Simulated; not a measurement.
# Ni4ZrAg, PBE: a self-consistent calculation at fixed positions

Program: an electronic-structure code (development build), plane waves with its own PAW datasets. The cell is a known structure type with other elements put in, at an estimated volume. It was generated, and needn't be a real material.

## Input

Lengths are in Å, energies in eV and positions fractional. Keys for the starting density, mixing and convergence are left out.

```yaml
crystal:
  lattice:
    - [0.0, 3.511302, 3.511302]
    - [3.511302, 0.0, 3.511302]
    - [3.511302, 3.511302, 0.0]
  atoms:
    - { symbol: Ni, position: [0.625, 0.625, 0.625] }
    - { symbol: Ni, position: [0.125, 0.625, 0.625] }
    - { symbol: Ni, position: [0.625, 0.625, 0.125] }
    - { symbol: Ni, position: [0.625, 0.125, 0.625] }
    - { symbol: Zr, position: [0.0, 0.0, 0.0] }
    - { symbol: Ag, position: [0.25, 0.25, 0.25] }
kpoints:
  mp_grid: { grid: [5, 5, 5], shift: [0.0, 0.0, 0.0] }
magnetization:
  spin_polarized: false
scf:
  occupations: { method: fermi_dirac }
  lower_state_search: "off"
hamiltonian:
  pseudopotentials: { kind: paw }
  xc: pbe
basis:
  ecutwfc: 420
```

## Result

- Free energy: -35135.2199 eV per cell, -5855.8700 eV per atom (its zero depends on the PAW datasets)
- Energy extrapolated to zero smearing: -35135.1338 eV per cell
- Valence electrons: 103
- k-points at the start of the run: 10
- Spin: not polarised

Electrons near each atom are the smooth valence density's integral over a sphere (radii in Å: Ni 1.38, Zr 1.40, Ag 1.40). The spheres may overlap, only waves up to 11 Å⁻¹ are summed, and the values aren't ionic charges.

| Atom | Electrons |
|---|---|
| Ni 1 | 17.77 |
| Ni 2 | 17.77 |
| Ni 3 | 17.77 |
| Ni 4 | 17.77 |
| Zr 5 | 9.77 |
| Ag 6 | 17.99 |

Long-wave Fourier components of the smooth valence density, as its integral over the cell times exp(-iG·r), in electrons:

| h k l | d, Å | Re | Im |
|---|---|---|---|
| 0 0 1 | 4.054 | -13.8 | 6.64 |
| 0 1 0 | 4.054 | -13.8 | 6.64 |
| 1 0 0 | 4.054 | -13.8 | 6.64 |
| 1 1 1 | 4.054 | -13.8 | -6.64 |
| 0 1 1 | 3.511 | -7.07 | 0.00 |
| 1 0 1 | 3.511 | -7.07 | 0.00 |
| 1 1 0 | 3.511 | -7.07 | 0.00 |
| 0 1 -1 | 2.483 | 15.3 | 0.00 |
| 1 0 -1 | 2.483 | 15.3 | 0.00 |
| 1 1 2 | 2.483 | 15.3 | 0.00 |
| 1 2 1 | 2.483 | 15.3 | 0.00 |
| 1 -1 0 | 2.483 | 15.3 | 0.00 |
| 2 1 1 | 2.483 | 15.3 | 0.00 |
| 0 1 2 | 2.117 | 19.0 | 24.5 |

This state isn't known to be the ground state.
